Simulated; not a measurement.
# H2Pd2, r2SCAN: a self-consistent calculation at fixed positions

Program: an electronic-structure code (development build), plane waves with its own PAW datasets. The cell is a known structure type with other elements put in, at an estimated volume. It was generated, and needn't be a real material.

## Input

Lengths are in Å, energies in eV and positions fractional. Keys for the starting density, mixing and convergence are left out.

```yaml
crystal:
  lattice:
    - [2.557093, 0.0, 0.0]
    - [0.0, 5.114186, 0.0]
    - [0.0, 0.0, 2.557093]
  atoms:
    - { symbol: H, position: [0.0, 0.0, 0.0] }
    - { symbol: H, position: [0.0, 0.5, 0.0] }
    - { symbol: Pd, position: [0.5, 0.25, 0.5] }
    - { symbol: Pd, position: [0.5, 0.75, 0.5] }
kpoints:
  mp_grid: { grid: [7, 4, 7], shift: [0.0, 0.0, 0.0] }
magnetization:
  spin_polarized: false
scf:
  occupations: { method: tetrahedron }
hamiltonian:
  pseudopotentials: { kind: paw }
  xc: r2scan
basis:
  ecutwfc: 500
```

## Result

- Free energy: -14001.4327 eV per cell, -3500.3582 eV per atom (its zero depends on the PAW datasets)
- Valence electrons: 38
- k-points at the start of the run: 30
- Spin: not polarised

Electrons near each atom are the smooth valence density's integral over a sphere (radii in Å: H 0.66, Pd 1.40). The spheres may overlap, only waves up to 11 Å⁻¹ are summed, and the values aren't ionic charges.

| Atom | Electrons |
|---|---|
| H 1 | 0.55 |
| H 2 | 0.55 |
| Pd 3 | 17.63 |
| Pd 4 | 17.63 |

Long-wave Fourier components of the smooth valence density, as the integral over the cell of the density times exp(-iG·r), in electrons:

| h k l | d, Å | Re | Im |
|---|---|---|---|
| 0 0 1 | 2.557 | -19.2 | 0.00 |
| 0 2 0 | 2.557 | -19.2 | 0.00 |
| 1 0 0 | 2.557 | -19.2 | 0.00 |
| 0 2 1 | 1.808 | 13.2 | 0.00 |
| 0 2 -1 | 1.808 | 13.2 | 0.00 |
| 1 0 1 | 1.808 | 13.2 | 0.00 |
| 1 0 -1 | 1.808 | 13.2 | 0.00 |
| 1 2 0 | 1.808 | 13.2 | 0.00 |
| 1 -2 0 | 1.808 | 13.2 | 0.00 |
| 1 2 1 | 1.476 | -7.77 | 0.00 |
| 1 2 -1 | 1.476 | -7.77 | 0.00 |
| 1 -2 1 | 1.476 | -7.77 | 0.00 |
| 1 -2 -1 | 1.476 | -7.77 | 0.00 |
| 0 0 2 | 1.278 | 5.42 | 0.00 |

This state isn't known to be the ground state.
